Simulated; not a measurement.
# SmPd2Ga2, a composed functional: a self-consistent calculation at fixed positions

Program: an electronic-structure code (development build), plane waves with its own PAW datasets. The cell is disordered. It was generated, and needn't be a real material.

## Input

Lengths are in Å, energies in eV and positions fractional. Keys for the starting density, mixing and convergence are left out.

```yaml
crystal:
  lattice:
    - [4.363807, -0.436864, 0.069309]
    - [0.455263, 4.091636, -0.770294]
    - [-0.615268, -0.610797, 5.384411]
  atoms:
    - { symbol: Sm, position: [0.212929, 0.294735, 0.577773] }
    - { symbol: Pd, position: [0.247808, 0.000902, 0.007659] }
    - { symbol: Pd, position: [0.742444, 0.656592, 0.908174] }
    - { symbol: Ga, position: [0.652251, 0.776507, 0.485842] }
    - { symbol: Ga, position: [0.760385, 0.261338, 0.168613] }
kpoints:
  mp_grid: { grid: [4, 5, 4], shift: [0.5, 0.5, 0.5] }
magnetization:
  spin_polarized: false
scf:
  occupations: { method: fermi_dirac, width: 0.0484 }
  lower_state_search: standard
hamiltonian:
  pseudopotentials: { kind: paw }
  xc: { exchange: r2scan, correlation: pbesol }
basis:
  ecutwfc: 500
```

## Result

- Free energy: -29844.3756 eV per cell, -5968.8751 eV per atom (its zero depends on the PAW datasets)
- Energy extrapolated to zero smearing: -29844.3496 eV per cell
- Valence electrons: 78
- k-points at the start of the run: 40
- Spin: not polarised

Electrons near each atom are the smooth valence density's integral over a sphere (radii in Å: Sm 1.40, Pd 1.40, Ga 1.40). The spheres may overlap, only waves up to 11 Å⁻¹ are summed, and the values aren't ionic charges.

| Atom | Electrons |
|---|---|
| Sm 1 | 13.80 |
| Pd 2 | 17.48 |
| Pd 3 | 17.56 |
| Ga 4 | 12.19 |
| Ga 5 | 12.44 |

Long-wave Fourier components of the smooth valence density, as its integral over the cell times exp(-iG·r), in electrons:

| h k l | d, Å | Re | Im |
|---|---|---|---|
| 0 0 1 | 5.177 | 11.5 | 2.71 |
| 1 0 0 | 4.369 | -3.34 | 8.23 |
| 0 1 0 | 3.990 | 4.18 | 0.93 |
| 0 1 -1 | 3.761 | 17.2 | 8.97 |
| 1 0 -1 | 3.493 | -2.39 | 2.46 |
| 1 0 1 | 3.204 | 9.35 | 3.34 |
| 1 -1 0 | 2.975 | 15.0 | -7.01 |
| 1 1 0 | 2.919 | -16.8 | -22.9 |
| 1 1 -1 | 2.917 | 10.6 | 1.87 |
| 1 -1 1 | 2.788 | -7.21 | -9.81 |
| 0 1 1 | 2.779 | -2.12 | -2.83 |
| 0 0 2 | 2.589 | 22.3 | -3.43 |
| 0 1 -2 | 2.555 | 30.3 | 15.3 |
| 1 -1 -1 | 2.411 | -8.67 | -35.8 |

This state isn't known to be the ground state.
